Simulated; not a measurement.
# I2Dy2O2, PBE +U: a self-consistent calculation at fixed positions

Program: an electronic-structure code (development build), plane waves with its own PAW datasets. The cell is a known structure type with other elements put in, at an estimated volume. It was generated, and needn't be a real material.

## Input

Lengths are in Å, energies in eV and positions fractional. Keys for the starting density, mixing and convergence are left out.

```yaml
crystal:
  lattice:
    - [4.033534, 0.0, 0.0]
    - [0.0, 4.033534, 0.0]
    - [0.0, 0.0, 9.255708]
  atoms:
    - { symbol: I, position: [0.25, 0.25, 0.649], spin: 0.0 }
    - { symbol: I, position: [0.75, 0.75, 0.351], spin: 0.0 }
    - { symbol: Dy, position: [0.25, 0.25, 0.206], spin: 5.0 }
    - { symbol: Dy, position: [0.75, 0.75, 0.794], spin: -5.0 }
    - { symbol: O, position: [0.75, 0.25, 0.0], spin: 0.0 }
    - { symbol: O, position: [0.25, 0.75, 0.0], spin: 0.0 }
kpoints:
  mp_grid: { grid: [5, 5, 2], shift: [0.5, 0.5, 0.0] }
magnetization:
  spin_polarized: true
scf:
  occupations: { method: fermi_dirac }
hamiltonian:
  pseudopotentials: { kind: paw }
  xc: pbe
  hubbard:
    projectors: all-electron-ortho-atomic
    sites: [{ species: Dy, l: f, u_eff: 6.04 }]
    double_counting: amf
basis:
  ecutwfc: 420
```

## Result

- Free energy: -37387.1380 eV per cell, -6231.1897 eV per atom (its zero depends on the PAW datasets)
- Energy extrapolated to zero smearing: -37387.0527 eV per cell
- Valence electrons: 86
- k-points at the start of the run: 26 (the crystal's symmetry wasn't imposed)
- Spin: collinear
- Total spin moment of the cell: about 1.0 μB

Electrons near each atom are the smooth valence density's integral over a sphere (radii in Å: I 1.40, Dy 1.40, O 0.95). The spheres may overlap, only waves up to 11 Å⁻¹ are summed, and the values aren't ionic charges. The spin moments are the program's own, from other spheres that don't overlap.

| Atom | Electrons | Spin moment, μB |
|---|---|---|
| I 1 | 15.21 | 0.00 |
| I 2 | 15.21 | 0.00 |
| Dy 3 | 17.65 | 0.49 |
| Dy 4 | 17.64 | -0.53 |
| O 5 | 5.37 | 0.53 |
| O 6 | 5.37 | 0.53 |

Long-wave Fourier components of the smooth valence density, as its integral over the cell times exp(-iG·r), in electrons:

| h k l | d, Å | Re | Im |
|---|---|---|---|
| 0 0 1 | 9.256 | 3.25 | 0.00 |
| 0 0 2 | 4.628 | -23.8 | 0.00 |
| 0 1 1 | 3.698 | -8.38 | -0.01 |
| 0 1 -1 | 3.698 | 8.38 | 0.00 |
| 1 0 1 | 3.698 | -8.38 | 0.00 |
| 1 0 -1 | 3.698 | 8.38 | 0.00 |
| 0 0 3 | 3.085 | 9.87 | 0.00 |
| 0 1 2 | 3.041 | -32.9 | 0.01 |
| 0 1 -2 | 3.041 | 32.9 | -0.01 |
| 1 0 2 | 3.041 | -32.9 | 0.00 |
| 1 0 -2 | 3.041 | 32.9 | 0.00 |
| 1 1 0 | 2.852 | -35.1 | 0.00 |
| 1 -1 0 | 2.852 | 35.1 | 0.00 |
| 1 1 1 | 2.726 | 12.9 | 0.01 |

A later search on this cell and these settings reached a lower state, so the state above isn't the ground state. An open f shell has many self-consistent states, and a run often ends in a higher one.
